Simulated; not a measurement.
# O2N4H8C2, a composed functional: a self-consistent calculation at fixed positions

Program: an electronic-structure code (development build), plane waves with its own PAW datasets. The cell is a crystal's, with a point defect. It was generated, and needn't be a real material.

## Input

Lengths are in Å, energies in eV and positions fractional. Keys for the starting density, mixing and convergence are left out.

```yaml
crystal:
  lattice:
    - [5.823957, 0.033366, 0.035284]
    - [0.033366, 5.425535, 0.134574]
    - [0.029642, 0.113054, 4.549505]
  atoms:
    - { symbol: O, position: [0.00382, 0.509402, 0.587509] }
    - { symbol: O, position: [0.497127, 0.000267, 0.406859] }
    - { symbol: "N", position: [0.152913, 0.638335, 0.181634] }
    - { symbol: "N", position: [0.637927, 0.853337, 0.823277] }
    - { symbol: "N", position: [0.857255, 0.351864, 0.181397] }
    - { symbol: "N", position: [0.354009, 0.14833, 0.828262] }
    - { symbol: H, position: [0.255533, 0.7656, 0.294314] }
    - { symbol: H, position: [0.755728, 0.747042, 0.723336] }
    - { symbol: H, position: [0.743228, 0.241928, 0.286916] }
    - { symbol: H, position: [0.243208, 0.247005, 0.717234] }
    - { symbol: H, position: [0.142189, 0.647111, 0.971963] }
    - { symbol: H, position: [0.640406, 0.857379, 0.023695] }
    - { symbol: H, position: [0.860205, 0.355822, 0.970568] }
    - { symbol: C, position: [0.359852, 0.140033, 0.034937] }
    - { symbol: H, position: [0.993227, 0.503829, 0.33189] }
    - { symbol: C, position: [0.501065, 0.007127, 0.672648] }
kpoints:
  mp_grid: { grid: [3, 4, 4], shift: [0.0, 0.0, 0.0] }
magnetization:
  spin_polarized: false
scf:
  occupations: { method: tetrahedron }
  lower_state_search: "off"
hamiltonian:
  pseudopotentials: { kind: paw }
  xc: { exchange: { pbe: 0.46, rpw86: 0.54 }, correlation: lda }
basis:
  ecutwfc: 420
```

## Result

- Free energy: -3357.2436 eV per cell, -209.8277 eV per atom (its zero depends on the PAW datasets)
- Valence electrons: 48
- k-points at the start of the run: 26
- Spin: not polarised

Electrons near each atom are the smooth valence density's integral over a sphere (radii in Å: O 0.95, N 1.02, H 0.66, C 1.06). The spheres may overlap, only waves up to 11 Å⁻¹ are summed, and the values aren't ionic charges.

| Atom | Electrons |
|---|---|
| O 1 | 5.53 |
| O 2 | 6.05 |
| N 3 | 5.17 |
| N 4 | 5.78 |
| N 5 | 5.26 |
| N 6 | 6.60 |
| H 7 | 0.87 |
| H 8 | 0.95 |
| H 9 | 1.00 |
| H 10 | 0.99 |
| H 11 | 1.08 |
| H 12 | 1.18 |
| H 13 | 1.08 |
| C 14 | 5.52 |
| H 15 | 0.87 |
| C 16 | 5.84 |

Long-wave Fourier components of the smooth valence density, as its integral over the cell times exp(-iG·r), in electrons:

| h k l | d, Å | Re | Im |
|---|---|---|---|
| 1 0 0 | 5.823 | -4.02 | -2.40 |
| 0 1 0 | 5.420 | 3.61 | -1.88 |
| 0 0 1 | 4.545 | 1.38 | 0.53 |
| 1 1 0 | 3.990 | -22.6 | 0.19 |
| 1 -1 0 | 3.945 | -20.2 | -1.87 |
| 1 0 1 | 3.604 | -1.41 | -6.71 |
| 0 1 1 | 3.571 | -0.36 | 3.31 |
| 1 0 -1 | 3.562 | -0.07 | 3.66 |
| 0 1 -1 | 3.401 | 1.43 | -6.77 |
| 1 1 1 | 3.067 | 3.61 | -11.0 |
| 1 -1 -1 | 3.021 | 6.49 | -9.51 |
| 1 -1 1 | 2.939 | 5.82 | 6.79 |
| 1 1 -1 | 2.934 | 4.08 | 9.95 |
| 2 0 0 | 2.912 | 5.02 | 1.69 |

This state isn't known to be the ground state.
